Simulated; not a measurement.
# K4P4Tm2In2, LDA: a self-consistent calculation at fixed positions

Program: an electronic-structure code (development build), plane waves with its own PAW datasets. The cell is a known structure type with other elements put in, at an estimated volume. It was generated, and needn't be a real material.

## Input

Lengths are in Å, energies in eV and positions fractional. Keys for the starting density, mixing and convergence are left out.

```yaml
crystal:
  lattice:
    - [0.0, 0.0, 6.664585]
    - [6.686308, 0.0, 0.0]
    - [3.343154, 7.489952, -3.332292]
  atoms:
    - { symbol: K, position: [0.82266, 0.41528, 0.64532] }
    - { symbol: K, position: [0.17734, 0.58472, 0.35468] }
    - { symbol: K, position: [0.67734, 0.0606, 0.35468] }
    - { symbol: K, position: [0.32266, 0.9394, 0.64532] }
    - { symbol: P, position: [0.59868, 0.6155, 0.19736] }
    - { symbol: P, position: [0.40132, 0.3845, 0.80264] }
    - { symbol: P, position: [0.90132, 0.81286, 0.80264] }
    - { symbol: P, position: [0.09868, 0.18714, 0.19736] }
    - { symbol: Tm, position: [0.25, 0.0, 0.0] }
    - { symbol: Tm, position: [0.75, 0.0, 0.0] }
    - { symbol: In, position: [0.75, 0.5, 0.0] }
    - { symbol: In, position: [0.25, 0.5, 0.0] }
kpoints:
  mp_grid: { grid: [3, 3, 3], shift: [0.0, 0.0, 0.0] }
magnetization:
  spin_polarized: false
scf:
  occupations: { method: fermi_dirac }
  lower_state_search: "off"
hamiltonian:
  pseudopotentials: { kind: paw }
  xc: lda
basis:
  ecutwfc: 420
```

## Result

- Free energy: -45173.6098 eV per cell, -3764.4675 eV per atom (its zero depends on the PAW datasets)
- Energy extrapolated to zero smearing: -45173.2505 eV per cell
- Valence electrons: 128
- k-points at the start of the run: 8
- Spin: not polarised

Electrons near each atom are the smooth valence density's integral over a sphere (radii in Å: K 1.40, P 1.39, Tm 1.40, In 1.40). The spheres may overlap, only waves up to 11 Å⁻¹ are summed, and the values aren't ionic charges.

| Atom | Electrons |
|---|---|
| K 1 | 7.86 |
| K 2 | 7.86 |
| K 3 | 7.86 |
| K 4 | 7.86 |
| P 5 | 4.39 |
| P 6 | 4.39 |
| P 7 | 4.39 |
| P 8 | 4.39 |
| Tm 9 | 20.99 |
| Tm 10 | 20.99 |
| In 11 | 11.61 |
| In 12 | 11.61 |

Long-wave Fourier components of the smooth valence density, as its integral over the cell times exp(-iG·r), in electrons:

| h k l | d, Å | Re | Im |
|---|---|---|---|
| 0 0 1 | 7.490 | 52.3 | 0.00 |
| 0 1 0 | 6.106 | 16.9 | 0.00 |
| 0 1 1 | 6.106 | 16.9 | 0.00 |
| 0 1 2 | 4.001 | 16.8 | 0.00 |
| 0 1 -1 | 4.001 | 16.8 | 0.00 |
| 1 1 1 | 3.993 | 8.67 | 0.00 |
| 1 1 -1 | 3.993 | -8.67 | 0.00 |
| 1 -1 0 | 3.993 | -8.67 | 0.00 |
| 1 -1 -2 | 3.993 | 8.67 | 0.00 |
| 0 0 2 | 3.745 | 38.6 | 0.00 |
| 0 2 1 | 3.343 | 20.1 | 0.00 |
| 2 0 -1 | 3.332 | -19.0 | 0.00 |
| 0 2 0 | 3.053 | 57.5 | 0.00 |
| 0 2 2 | 3.053 | 57.5 | 0.00 |

This state isn't known to be the ground state.
